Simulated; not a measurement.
# In2Sb4Se8Br2, a composed functional: a self-consistent calculation at fixed positions

Program: an electronic-structure code (development build), plane waves with its own PAW datasets. The cell is a crystal's, with a point defect. It was generated, and needn't be a real material.

## Input

Lengths are in Å, energies in eV and positions fractional. Keys for the starting density, mixing and convergence are left out.

```yaml
crystal:
  lattice:
    - [0.01137, 3.942232, -0.00718]
    - [10.244047, -1.941608, 0.081152]
    - [-4.765785, 1.976493, -10.415263]
  atoms:
    - { symbol: In, position: [0.313636, 0.099717, 0.445841] }
    - { symbol: Sb, position: [0.63832, 0.880634, 0.555013] }
    - { symbol: Sb, position: [0.084316, 0.310679, 0.227733] }
    - { symbol: In, position: [0.926562, 0.675521, 0.761741] }
    - { symbol: Sb, position: [0.303049, 0.698305, 0.099285] }
    - { symbol: Sb, position: [0.709013, 0.327878, 0.904106] }
    - { symbol: Se, position: [0.1632, 0.09125, 0.65961] }
    - { symbol: Se, position: [0.836503, 0.911667, 0.337542] }
    - { symbol: Se, position: [0.697932, 0.511436, 0.155214] }
    - { symbol: Se, position: [0.328171, 0.517982, 0.857033] }
    - { symbol: Se, position: [0.470686, 0.15304, 0.233629] }
    - { symbol: Se, position: [0.501791, 0.862208, 0.784597] }
    - { symbol: Se, position: [0.10138, 0.147923, 0.95845] }
    - { symbol: Se, position: [0.901833, 0.822715, 0.019801] }
    - { symbol: Br, position: [0.86031, 0.322488, 0.536458] }
    - { symbol: Br, position: [0.147722, 0.658147, 0.4491] }
kpoints:
  mp_grid: { grid: [5, 2, 2], shift: [0.0, 0.0, 0.5] }
magnetization:
  spin_polarized: false
scf:
  occupations: { method: gaussian, width: 0.0519 }
  lower_state_search: "off"
hamiltonian:
  pseudopotentials: { kind: paw }
  xc: { exchange: { b88: 0.54, rpbe: 0.46 }, correlation: lyp }
total_charge: 1
basis:
  ecutwfc: 420
```

## Result

- Free energy: -86618.3961 eV per cell, -5413.6498 eV per atom (its zero depends on the PAW datasets)
- Energy extrapolated to zero smearing: -86618.3914 eV per cell
- Valence electrons: 227
- k-points at the start of the run: 10
- Spin: not polarised

Electrons near each atom are the smooth valence density's integral over a sphere (radii in Å: In 1.40, Sb 1.40, Se 1.40, Br 1.40). The spheres may overlap, only waves up to 11 Å⁻¹ are summed, and the values aren't ionic charges.

| Atom | Electrons |
|---|---|
| In 1 | 11.51 |
| Sb 2 | 12.98 |
| Sb 3 | 12.98 |
| In 4 | 11.34 |
| Sb 5 | 12.97 |
| Sb 6 | 12.85 |
| Se 7 | 15.05 |
| Se 8 | 15.10 |
| Se 9 | 14.92 |
| Se 10 | 14.99 |
| Se 11 | 15.10 |
| Se 12 | 14.95 |
| Se 13 | 14.83 |
| Se 14 | 15.00 |
| Br 15 | 6.07 |
| Br 16 | 6.06 |

Long-wave Fourier components of the smooth valence density, as its integral over the cell times exp(-iG·r), in electrons:

| h k l | d, Å | Re | Im |
|---|---|---|---|
| 0 0 1 | 10.375 | 25.6 | -1.00 |
| 0 1 0 | 9.285 | 21.9 | 3.92 |
| 0 1 -1 | 9.092 | -18.9 | 0.54 |
| 0 1 1 | 5.804 | -48.5 | 4.79 |
| 0 1 -2 | 5.664 | 1.28 | 3.38 |
| 0 0 2 | 5.188 | -8.43 | 4.58 |
| 0 2 -1 | 5.123 | -14.4 | -6.40 |
| 0 2 0 | 4.643 | -11.8 | -2.63 |
| 0 2 -2 | 4.546 | 4.14 | -3.15 |
| 0 1 2 | 3.882 | 16.3 | 6.76 |
| 1 0 0 | 3.855 | 4.33 | -2.98 |
| 1 -1 1 | 3.850 | -4.81 | -5.51 |
| 0 1 -3 | 3.812 | -11.6 | -1.49 |
| 1 0 1 | 3.740 | 13.6 | -1.76 |

This state isn't known to be the ground state.
